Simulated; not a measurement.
# Bi2Ni4, PBE: a self-consistent calculation at fixed positions

Program: an electronic-structure code (development build), plane waves with its own PAW datasets. The cell is a known structure type with other elements put in, then strained and with its atoms displaced. It was generated, and needn't be a real material.

## Input

Lengths are in Å, energies in eV and positions fractional. Keys for the starting density, mixing and convergence are left out.

```yaml
crystal:
  lattice:
    - [0.081155, 3.686661, 3.807033]
    - [3.828098, 0.066848, 3.821339]
    - [3.896822, 3.769691, -0.001875]
  atoms:
    - { symbol: Bi, position: [0.983049, 0.016641, 0.990697] }
    - { symbol: Bi, position: [0.257819, 0.236983, 0.246648] }
    - { symbol: Ni, position: [0.628893, 0.612966, 0.624864] }
    - { symbol: Ni, position: [0.141674, 0.611456, 0.618374] }
    - { symbol: Ni, position: [0.622942, 0.637276, 0.124697] }
    - { symbol: Ni, position: [0.622517, 0.118943, 0.635592] }
kpoints:
  mp_grid: { grid: [4, 4, 4], shift: [0.5, 0.0, 0.5] }
magnetization:
  spin_polarized: false
scf:
  occupations: { method: fermi_dirac }
  lower_state_search: "off"
hamiltonian:
  pseudopotentials: { kind: paw }
  xc: pbe
basis:
  ecutwfc: 420
```

## Result

- Free energy: -48150.2646 eV per cell, -8025.0441 eV per atom (its zero depends on the PAW datasets)
- Energy extrapolated to zero smearing: -48150.1154 eV per cell
- Valence electrons: 102
- k-points at the start of the run: 32
- Spin: not polarised

Electrons near each atom are the smooth valence density's integral over a sphere (radii in Å: Bi 1.40, Ni 1.38). The spheres may overlap, only waves up to 11 Å⁻¹ are summed, and the values aren't ionic charges.

| Atom | Electrons |
|---|---|
| Bi 1 | 12.79 |
| Bi 2 | 12.81 |
| Ni 3 | 17.38 |
| Ni 4 | 17.40 |
| Ni 5 | 17.37 |
| Ni 6 | 17.41 |

Long-wave Fourier components of the smooth valence density, as its integral over the cell times exp(-iG·r), in electrons:

| h k l | d, Å | Re | Im |
|---|---|---|---|
| 0 0 1 | 4.420 | -10.9 | 12.3 |
| 1 1 1 | 4.416 | -13.2 | -9.58 |
| 0 1 0 | 4.312 | -11.0 | 9.74 |
| 1 0 0 | 4.290 | -13.2 | 11.4 |
| 0 1 1 | 3.820 | 4.66 | -1.33 |
| 1 1 0 | 3.815 | -0.70 | -0.27 |
| 1 0 1 | 3.692 | -0.52 | 1.82 |
| 1 1 2 | 2.709 | 13.9 | 1.23 |
| 1 2 1 | 2.704 | 13.8 | -1.76 |
| 1 0 -1 | 2.695 | 14.0 | 2.32 |
| 0 1 -1 | 2.659 | 13.6 | 0.50 |
| 2 1 1 | 2.647 | 13.5 | 1.26 |
| 1 -1 0 | 2.603 | 13.2 | 3.06 |
| 1 2 2 | 2.323 | 21.4 | -23.7 |

This state isn't known to be the ground state.
